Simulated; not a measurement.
# NiKS2O8, a composed functional +U: a self-consistent calculation at fixed positions

Program: an electronic-structure code (development build), plane waves with its own PAW datasets. The cell is a known structure type with other elements put in, at an estimated volume. It was generated, and needn't be a real material.

## Input

Lengths are in Å, energies in eV and positions fractional. Keys for the starting density, mixing and convergence are left out.

```yaml
crystal:
  lattice:
    - [4.03395643, 2.55500464, 0.0]
    - [4.03395643, -2.55500464, 0.0]
    - [0.66013377, 0.0, -7.7478104]
  atoms:
    - { symbol: Ni, position: [0.0, 0.0, 0.0] }
    - { symbol: K, position: [0.0, 0.0, 0.5] }
    - { symbol: S, position: [0.37, 0.37, 0.798] }
    - { symbol: S, position: [0.63, 0.63, 0.202] }
    - { symbol: O, position: [0.2369, 0.2369, 0.9372] }
    - { symbol: O, position: [0.7631, 0.7631, 0.0628] }
    - { symbol: O, position: [0.3124, 0.3124, 0.63] }
    - { symbol: O, position: [0.6876, 0.6876, 0.37] }
    - { symbol: O, position: [0.7071, 0.2411, 0.819] }
    - { symbol: O, position: [0.7589, 0.2929, 0.181] }
    - { symbol: O, position: [0.2929, 0.7589, 0.181] }
    - { symbol: O, position: [0.2411, 0.7071, 0.819] }
kpoints:
  mp_grid: { grid: [4, 4, 3], shift: [0.0, 0.0, 0.5] }
magnetization:
  spin_polarized: false
scf:
  occupations: { method: fermi_dirac }
  lower_state_search: "off"
hamiltonian:
  pseudopotentials: { kind: paw }
  xc: { exchange: { slater: 0.19, b88: 0.81 }, correlation: pbe }
  hubbard:
    projectors: all-electron-ortho-atomic
    sites: [{ species: Ni, l: d, u_eff: 1.11 }]
basis:
  ecutwfc: 420
```

## Result

- Free energy: -13660.2264 eV per cell, -1138.3522 eV per atom (its zero depends on the PAW datasets)
- Energy extrapolated to zero smearing: -13660.1492 eV per cell
- Valence electrons: 87
- k-points at the start of the run: 17
- Spin: not polarised

Electrons near each atom are the smooth valence density's integral over a sphere (radii in Å: Ni 1.38, K 1.40, S 1.32, O 0.95). The spheres may overlap, only waves up to 11 Å⁻¹ are summed, and the values aren't ionic charges.

| Atom | Electrons |
|---|---|
| Ni 1 | 18.06 |
| K 2 | 7.83 |
| S 3 | 10.61 |
| S 4 | 10.61 |
| O 5 | 5.98 |
| O 6 | 5.98 |
| O 7 | 5.98 |
| O 8 | 5.98 |
| O 9 | 5.95 |
| O 10 | 5.95 |
| O 11 | 5.95 |
| O 12 | 5.95 |

Eigenvalues of the Hubbard occupation matrices (for one spin):

- Ni 1 3d: 0.55 0.59 0.99 0.99 1.00

Long-wave Fourier components of the smooth valence density, as its integral over the cell times exp(-iG·r), in electrons:

| h k l | d, Å | Re | Im |
|---|---|---|---|
| 0 0 1 | 7.748 | 24.4 | 0.00 |
| 0 1 0 | 4.312 | 11.5 | 0.00 |
| 1 0 0 | 4.312 | 11.5 | 0.00 |
| 1 1 0 | 4.019 | 22.7 | 0.00 |
| 0 0 2 | 3.874 | 8.96 | 0.00 |
| 0 1 1 | 3.843 | 25.3 | 0.00 |
| 1 0 1 | 3.843 | 25.3 | 0.00 |
| 1 1 1 | 3.699 | -3.92 | 0.00 |
| 0 1 -1 | 3.697 | -5.23 | 0.00 |
| 1 0 -1 | 3.697 | -5.23 | 0.00 |
| 1 1 -1 | 3.450 | 27.1 | 0.00 |
| 0 1 2 | 2.949 | 22.6 | 0.00 |
| 1 0 2 | 2.949 | 22.6 | 0.00 |
| 1 1 2 | 2.916 | 2.44 | 0.00 |

This state isn't known to be the ground state.
